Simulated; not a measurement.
# Au3IrNd2Si4, PBE: a self-consistent calculation at fixed positions

Program: an electronic-structure code (development build), plane waves with its own PAW datasets. The cell is a crystal's, with a point defect. It was generated, and needn't be a real material.

## Input

Lengths are in Å, energies in eV and positions fractional. Keys for the starting density, mixing and convergence are left out.

```yaml
crystal:
  lattice:
    - [-2.125799, 2.163265, 5.185643]
    - [4.264074, -0.026103, 0.016034]
    - [2.073593, 6.352014, -5.150076]
  atoms:
    - { symbol: Au, position: [0.110149, 0.294284, 0.609463] }
    - { symbol: Ir, position: [0.649058, 0.274463, 0.126628] }
    - { symbol: Au, position: [0.394519, 0.795487, 0.863191] }
    - { symbol: Au, position: [0.868629, 0.700692, 0.379752] }
    - { symbol: Nd, position: [0.977716, 0.964866, 0.975124] }
    - { symbol: Nd, position: [0.495559, 0.965429, 0.487379] }
    - { symbol: Si, position: [0.050485, 0.394437, 0.285265] }
    - { symbol: Si, position: [0.568505, 0.369717, 0.807188] }
    - { symbol: Si, position: [0.394647, 0.621696, 0.180201] }
    - { symbol: Si, position: [0.882693, 0.548179, 0.715018] }
kpoints:
  mp_grid: { grid: [4, 5, 3], shift: [0.5, 0.0, 0.5] }
magnetization:
  spin_polarized: false
scf:
  occupations: { method: fermi_dirac }
  lower_state_search: "off"
hamiltonian:
  pseudopotentials: { kind: paw }
  xc: pbe
basis:
  ecutwfc: 420
```

## Result

- Free energy: -68590.3316 eV per cell, -6859.0332 eV per atom (its zero depends on the PAW datasets)
- Energy extrapolated to zero smearing: -68589.7151 eV per cell
- Valence electrons: 118
- k-points at the start of the run: 30
- Spin: not polarised

Electrons near each atom are the smooth valence density's integral over a sphere (radii in Å: Au 1.40, Ir 1.40, Nd 1.40, Si 1.40). The spheres may overlap, only waves up to 11 Å⁻¹ are summed, and the values aren't ionic charges.

| Atom | Electrons |
|---|---|
| Au 1 | 18.01 |
| Ir 2 | 16.06 |
| Au 3 | 18.06 |
| Au 4 | 18.03 |
| Nd 5 | 11.55 |
| Nd 6 | 11.50 |
| Si 7 | 3.88 |
| Si 8 | 3.94 |
| Si 9 | 3.44 |
| Si 10 | 3.66 |

Long-wave Fourier components of the smooth valence density, as its integral over the cell times exp(-iG·r), in electrons:

| h k l | d, Å | Re | Im |
|---|---|---|---|
| 0 0 1 | 7.854 | -2.92 | 2.30 |
| 1 0 0 | 5.389 | 2.12 | 4.84 |
| 1 0 -1 | 5.184 | -38.1 | 3.76 |
| 0 1 0 | 3.954 | 4.74 | 4.38 |
| 1 0 1 | 3.950 | 10.1 | 0.33 |
| 1 -1 -1 | 3.933 | 17.0 | -2.76 |
| 0 0 2 | 3.927 | 11.8 | 5.71 |
| 1 -1 0 | 3.766 | -8.35 | 1.03 |
| 0 1 1 | 3.739 | 6.38 | 6.31 |
| 1 0 -2 | 3.716 | 5.01 | 3.69 |
| 0 1 -1 | 3.355 | 6.88 | -3.54 |
| 1 -1 -2 | 3.311 | -4.45 | 1.69 |
| 1 -1 1 | 3.031 | -26.0 | -4.45 |
| 0 1 2 | 2.994 | -28.6 | 7.77 |

This state isn't known to be the ground state.
